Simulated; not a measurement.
# Pd19I8ReAl4, a composed functional: a self-consistent calculation at fixed positions

Program: an electronic-structure code (development build), plane waves with its own PAW datasets. The cell is a crystal's, with a point defect. It was generated, and needn't be a real material.

## Input

Lengths are in Å, energies in eV and positions fractional. Keys for the starting density, mixing and convergence are left out.

```yaml
crystal:
  lattice:
    - [4.057627, 8.133113, 0.083636]
    - [7.958192, 0.078531, 0.112183]
    - [-2.144557, -2.076334, -10.067331]
  atoms:
    - { symbol: Pd, position: [0.005877, 0.023414, 0.021299] }
    - { symbol: Pd, position: [0.000201, 0.521827, 0.024135] }
    - { symbol: Pd, position: [0.50867, 0.25347, 0.013275] }
    - { symbol: Pd, position: [0.46279, 0.750845, 0.998007] }
    - { symbol: I, position: [0.891504, 0.468102, 0.640747] }
    - { symbol: I, position: [0.874801, 0.008695, 0.628109] }
    - { symbol: I, position: [0.448125, 0.189956, 0.621439] }
    - { symbol: I, position: [0.36978, 0.768303, 0.656735] }
    - { symbol: I, position: [0.568697, 0.325001, 0.383082] }
    - { symbol: I, position: [0.578693, 0.795508, 0.375956] }
    - { symbol: I, position: [0.075898, 0.06831, 0.364433] }
    - { symbol: I, position: [0.086349, 0.533696, 0.372677] }
    - { symbol: Pd, position: [0.136605, 0.38485, 0.851027] }
    - { symbol: Pd, position: [0.240919, 0.841157, 0.816939] }
    - { symbol: Pd, position: [0.700251, 0.125644, 0.82996] }
    - { symbol: Pd, position: [0.67756, 0.63705, 0.791707] }
    - { symbol: Pd, position: [0.949284, 0.232958, 0.848816] }
    - { symbol: Pd, position: [0.958858, 0.738528, 0.841957] }
    - { symbol: Pd, position: [0.447073, 0.486464, 0.809009] }
    - { symbol: Pd, position: [0.417382, 0.974004, 0.812759] }
    - { symbol: Pd, position: [0.258856, 0.392259, 0.153856] }
    - { symbol: Pd, position: [0.281766, 0.917824, 0.17986] }
    - { symbol: Re, position: [0.781658, 0.155683, 0.194257] }
    - { symbol: Pd, position: [0.781643, 0.644221, 0.19072] }
    - { symbol: Pd, position: [0.566389, 0.05085, 0.177722] }
    - { symbol: Pd, position: [0.54425, 0.572189, 0.19387] }
    - { symbol: Pd, position: [0.968866, 0.289229, 0.157149] }
    - { symbol: Pd, position: [0.083525, 0.786004, 0.179675] }
    - { symbol: Al, position: [0.286969, 0.147361, 0.017843] }
    - { symbol: Al, position: [0.274511, 0.620109, 0.972768] }
    - { symbol: Al, position: [0.761222, 0.383684, 0.015804] }
    - { symbol: Al, position: [0.745027, 0.872817, 0.97938] }
kpoints:
  mp_grid: { grid: [3, 3, 2], shift: [0.0, 0.0, 0.5] }
magnetization:
  spin_polarized: false
scf:
  occupations: { method: fermi_dirac }
  lower_state_search: "off"
hamiltonian:
  pseudopotentials: { kind: paw }
  xc: { exchange: { b88: 0.89, pbe: 0.11 }, correlation: pbesol }
basis:
  ecutwfc: 420
```

## Result

- Free energy: -206366.0283 eV per cell, -6448.9384 eV per atom (its zero depends on the PAW datasets)
- Energy extrapolated to zero smearing: -206365.6668 eV per cell
- Valence electrons: 505
- k-points at the start of the run: 9
- Spin: not polarised

Electrons near each atom are the smooth valence density's integral over a sphere (radii in Å: Pd 1.40, I 1.40, Re 1.40, Al 1.40). The spheres may overlap, only waves up to 11 Å⁻¹ are summed, and the values aren't ionic charges.

| Atom | Electrons |
|---|---|
| Pd 1 | 17.82 |
| Pd 2 | 17.87 |
| Pd 3 | 17.58 |
| Pd 4 | 17.76 |
| I 5 | 15.18 |
| I 6 | 15.09 |
| I 7 | 15.12 |
| I 8 | 15.93 |
| I 9 | 15.09 |
| I 10 | 15.24 |
| I 11 | 15.20 |
| I 12 | 15.09 |
| Pd 13 | 17.70 |
| Pd 14 | 18.18 |
| Pd 15 | 17.43 |
| Pd 16 | 17.44 |
| Pd 17 | 17.49 |
| Pd 18 | 17.42 |
| Pd 19 | 17.48 |
| Pd 20 | 17.98 |
| Pd 21 | 17.69 |
| Pd 22 | 17.52 |
| Re 23 | 13.71 |
| Pd 24 | 17.48 |
| Pd 25 | 17.59 |
| Pd 26 | 17.65 |
| Pd 27 | 18.04 |
| Pd 28 | 17.46 |
| Al 29 | 2.81 |
| Al 30 | 2.50 |
| Al 31 | 3.10 |
| Al 32 | 2.17 |

Long-wave Fourier components of the smooth valence density, as its integral over the cell times exp(-iG·r), in electrons:

| h k l | d, Å | Re | Im |
|---|---|---|---|
| 0 0 1 | 10.029 | 113 | -1.94 |
| 1 0 0 | 7.923 | -0.91 | -0.11 |
| 0 1 0 | 7.044 | 0.29 | 1.71 |
| 1 0 -1 | 6.943 | 12.2 | -3.40 |
| 1 1 0 | 6.900 | 11.7 | -23.0 |
| 1 1 -1 | 6.634 | 0.36 | -6.03 |
| 0 1 -1 | 6.086 | 1.77 | -5.63 |
| 1 0 1 | 5.680 | 16.2 | -21.2 |
| 0 1 1 | 5.489 | -10.7 | 4.19 |
| 1 1 1 | 5.053 | 5.51 | -1.88 |
| 0 0 2 | 5.015 | -83.6 | -5.15 |
| 1 1 -2 | 4.750 | -9.57 | 23.2 |
| 1 0 -2 | 4.691 | 7.84 | -9.41 |
| 2 1 -1 | 4.458 | -2.41 | 27.9 |

This state isn't known to be the ground state.
